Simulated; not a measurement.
# F2O2KAm, PBEsol: a self-consistent calculation at fixed positions

Program: an electronic-structure code (development build), plane waves with its own PAW datasets. The cell matches entry 4124620 of the Crystallography Open Database, at 1.020 times its volume per atom.

## Input

Lengths are in Å, energies in eV and positions fractional. Keys for the starting density, mixing and convergence are left out.

```yaml
crystal:
  lattice:
    - [1.321183, -4.036188, 0.0]
    - [0.0, 2.234326, -3.611667]
    - [5.504661, 4.036188, 0.0]
  atoms:
    - { symbol: F, position: [0.356, 0.644, 0.068] }
    - { symbol: F, position: [0.644, 0.356, 0.932] }
    - { symbol: O, position: [0.102, 0.898, 0.306] }
    - { symbol: O, position: [0.898, 0.102, 0.694] }
    - { symbol: K, position: [0.5, 0.5, 0.5] }
    - { symbol: Am, position: [0.0, 0.0, 0.0] }
kpoints:
  mp_grid: { grid: [5, 5, 3], shift: [0.0, 0.0, 0.5] }
magnetization:
  spin_polarized: false
scf:
  occupations: { method: fermi_dirac }
  lower_state_search: "off"
hamiltonian:
  pseudopotentials: { kind: paw }
  xc: pbesol
basis:
  ecutwfc: 420
```

## Result

- Free energy: -19660.7263 eV per cell, -3276.7877 eV per atom (its zero depends on the PAW datasets)
- Energy extrapolated to zero smearing: -19660.4829 eV per cell
- Valence electrons: 52
- k-points at the start of the run: 24
- Spin: not polarised

Electrons near each atom are the smooth valence density's integral over a sphere (radii in Å: F 0.96, O 0.95, K 1.40, Am 1.40). The spheres may overlap, only waves up to 11 Å⁻¹ are summed, and the values aren't ionic charges.

| Atom | Electrons |
|---|---|
| F 1 | 6.68 |
| F 2 | 6.68 |
| O 3 | 5.59 |
| O 4 | 5.59 |
| K 5 | 7.87 |
| Am 6 | 14.73 |

Long-wave Fourier components of the smooth valence density, as the integral over the cell of the density times exp(-iG·r), in electrons:

| h k l | d, Å | Re | Im |
|---|---|---|---|
| 0 0 1 | 6.370 | 14.6 | 0.00 |
| 1 -1 -1 | 3.612 | 4.89 | 0.00 |
| 0 1 0 | 3.612 | 4.89 | 0.00 |
| 1 0 0 | 3.612 | 4.89 | 0.00 |
| 0 1 1 | 3.433 | 15.5 | 0.00 |
| 1 -1 0 | 3.433 | 15.5 | 0.00 |
| 1 0 -1 | 3.433 | 15.5 | 0.00 |
| 0 0 2 | 3.185 | 14.6 | 0.00 |
| 0 1 -1 | 2.914 | -3.74 | 0.00 |
| 1 0 1 | 2.914 | -3.74 | 0.00 |
| 1 -1 -2 | 2.914 | -3.74 | 0.00 |
| 0 1 2 | 2.650 | -3.35 | 0.00 |
| 1 0 -2 | 2.650 | -3.35 | 0.00 |
| 1 -1 1 | 2.650 | -3.35 | 0.00 |

This state isn't known to be the ground state.
